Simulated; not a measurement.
# Zn6Sc2, a composed functional: a self-consistent calculation at fixed positions

Program: an electronic-structure code (development build), plane waves with its own PAW datasets. The cell is a known structure type with other elements put in, then strained and with its atoms displaced. It was generated, and needn't be a real material.

## Input

Lengths are in Å, energies in eV and positions fractional. Keys for the starting density, mixing and convergence are left out.

```yaml
crystal:
  lattice:
    - [3.099717, 4.812663, -0.015235]
    - [2.981359, -4.735922, 0.050434]
    - [-0.02417, 0.029238, -4.271428]
  atoms:
    - { symbol: Zn, position: [0.822512, 0.187762, 0.755237] }
    - { symbol: Zn, position: [0.175925, 0.828189, 0.238017] }
    - { symbol: Sc, position: [0.373096, 0.622614, 0.726864] }
    - { symbol: Sc, position: [0.629128, 0.329907, 0.288346] }
    - { symbol: Zn, position: [0.307766, 0.120035, 0.750893] }
    - { symbol: Zn, position: [0.682728, 0.902835, 0.269714] }
    - { symbol: Zn, position: [0.149448, 0.322301, 0.275978] }
    - { symbol: Zn, position: [0.870712, 0.667284, 0.733768] }
kpoints:
  mp_grid: { grid: [4, 4, 4], shift: [0.5, 0.0, 0.0] }
magnetization:
  spin_polarized: false
scf:
  occupations: { method: gaussian, width: 0.0188 }
  lower_state_search: "off"
hamiltonian:
  pseudopotentials: { kind: paw }
  xc:
    exchange: { pbe: { weight: 1.0, kappa: 0.888, mu: 0.248 } }
    correlation: pbe
basis:
  ecutwfc: 420
```

## Result

- Free energy: -24285.4787 eV per cell, -3035.6848 eV per atom (its zero depends on the PAW datasets)
- Energy extrapolated to zero smearing: -24285.4787 eV per cell
- Valence electrons: 94
- k-points at the start of the run: 32
- Spin: not polarised

Electrons near each atom are the smooth valence density's integral over a sphere (radii in Å: Zn 1.40, Sc 1.40). The spheres may overlap, only waves up to 11 Å⁻¹ are summed, and the values aren't ionic charges.

| Atom | Electrons |
|---|---|
| Zn 1 | 11.48 |
| Zn 2 | 11.41 |
| Sc 3 | 9.69 |
| Sc 4 | 9.82 |
| Zn 5 | 11.49 |
| Zn 6 | 11.48 |
| Zn 7 | 11.47 |
| Zn 8 | 11.43 |

Long-wave Fourier components of the smooth valence density, as its integral over the cell times exp(-iG·r), in electrons:

| h k l | d, Å | Re | Im |
|---|---|---|---|
| 1 0 0 | 5.187 | 2.31 | -0.95 |
| 0 1 0 | 5.070 | 4.68 | -3.54 |
| 1 -1 0 | 4.773 | -1.71 | -0.45 |
| 0 0 1 | 4.271 | -5.90 | 0.31 |
| 1 0 -1 | 3.301 | 4.61 | -2.52 |
| 0 1 -1 | 3.295 | 1.12 | 4.68 |
| 1 0 1 | 3.293 | -2.13 | -0.21 |
| 0 1 1 | 3.239 | 3.28 | -2.80 |
| 1 -1 1 | 3.205 | 4.96 | 0.17 |
| 1 -1 -1 | 3.161 | -7.38 | -2.72 |
| 1 1 0 | 3.040 | -2.00 | 2.23 |
| 2 -1 0 | 2.849 | -7.09 | -7.21 |
| 1 -2 0 | 2.790 | -8.68 | -0.40 |
| 2 0 0 | 2.594 | -23.5 | -0.38 |

This state isn't known to be the ground state.
